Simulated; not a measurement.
# KNiO3, r2SCAN: a self-consistent calculation at fixed positions

Program: an electronic-structure code (development build), plane waves with its own PAW datasets. The cell is a known structure type with other elements put in, at an estimated volume. It was generated, and needn't be a real material.

## Input

Lengths are in Å, energies in eV and positions fractional. Keys for the starting density, mixing and convergence are left out.

```yaml
crystal:
  lattice:
    - [3.91336141, 0.0, 0.0]
    - [0.0, 3.91336141, 0.0]
    - [0.0, 0.0, 3.91336141]
  atoms:
    - { symbol: K, position: [0.5, 0.5, 0.5] }
    - { symbol: Ni, position: [0.0, 0.0, 0.0] }
    - { symbol: O, position: [0.5, 0.0, 0.0] }
    - { symbol: O, position: [0.0, 0.5, 0.0] }
    - { symbol: O, position: [0.0, 0.0, 0.5] }
kpoints:
  mp_grid: { grid: [5, 5, 5], shift: [0.5, 0.5, 0.5] }
magnetization:
  spin_polarized: false
scf:
  occupations: { method: fermi_dirac }
  lower_state_search: "off"
hamiltonian:
  pseudopotentials: { kind: paw }
  xc: r2scan
basis:
  ecutwfc: 500
```

## Result

- Free energy: -9088.6525 eV per cell, -1817.7305 eV per atom (its zero depends on the PAW datasets)
- Energy extrapolated to zero smearing: -9088.5252 eV per cell
- Valence electrons: 45
- k-points at the start of the run: 10
- Spin: not polarised

Electrons near each atom are the smooth valence density's integral over a sphere (radii in Å: K 1.40, Ni 1.38, O 0.95). The spheres may overlap, only waves up to 11 Å⁻¹ are summed, and the values aren't ionic charges.

| Atom | Electrons |
|---|---|
| K 1 | 7.92 |
| Ni 2 | 18.12 |
| O 3 | 5.49 |
| O 4 | 5.49 |
| O 5 | 5.49 |

Long-wave Fourier components of the smooth valence density, as its integral over the cell times exp(-iG·r), in electrons:

| h k l | d, Å | Re | Im |
|---|---|---|---|
| 0 0 1 | 3.913 | 13.6 | 0.00 |
| 0 1 0 | 3.913 | 13.6 | 0.00 |
| 1 0 0 | 3.913 | 13.6 | 0.00 |
| 0 1 1 | 2.767 | 13.3 | 0.00 |
| 0 1 -1 | 2.767 | 13.3 | 0.00 |
| 1 0 1 | 2.767 | 13.3 | 0.00 |
| 1 0 -1 | 2.767 | 13.3 | 0.00 |
| 1 1 0 | 2.767 | 13.3 | 0.00 |
| 1 -1 0 | 2.767 | 13.3 | 0.00 |
| 1 1 1 | 2.259 | -2.54 | 0.00 |
| 1 1 -1 | 2.259 | -2.54 | 0.00 |
| 1 -1 1 | 2.259 | -2.54 | 0.00 |
| 1 -1 -1 | 2.259 | -2.54 | 0.00 |
| 0 0 2 | 1.957 | 21.6 | 0.00 |

This state isn't known to be the ground state.
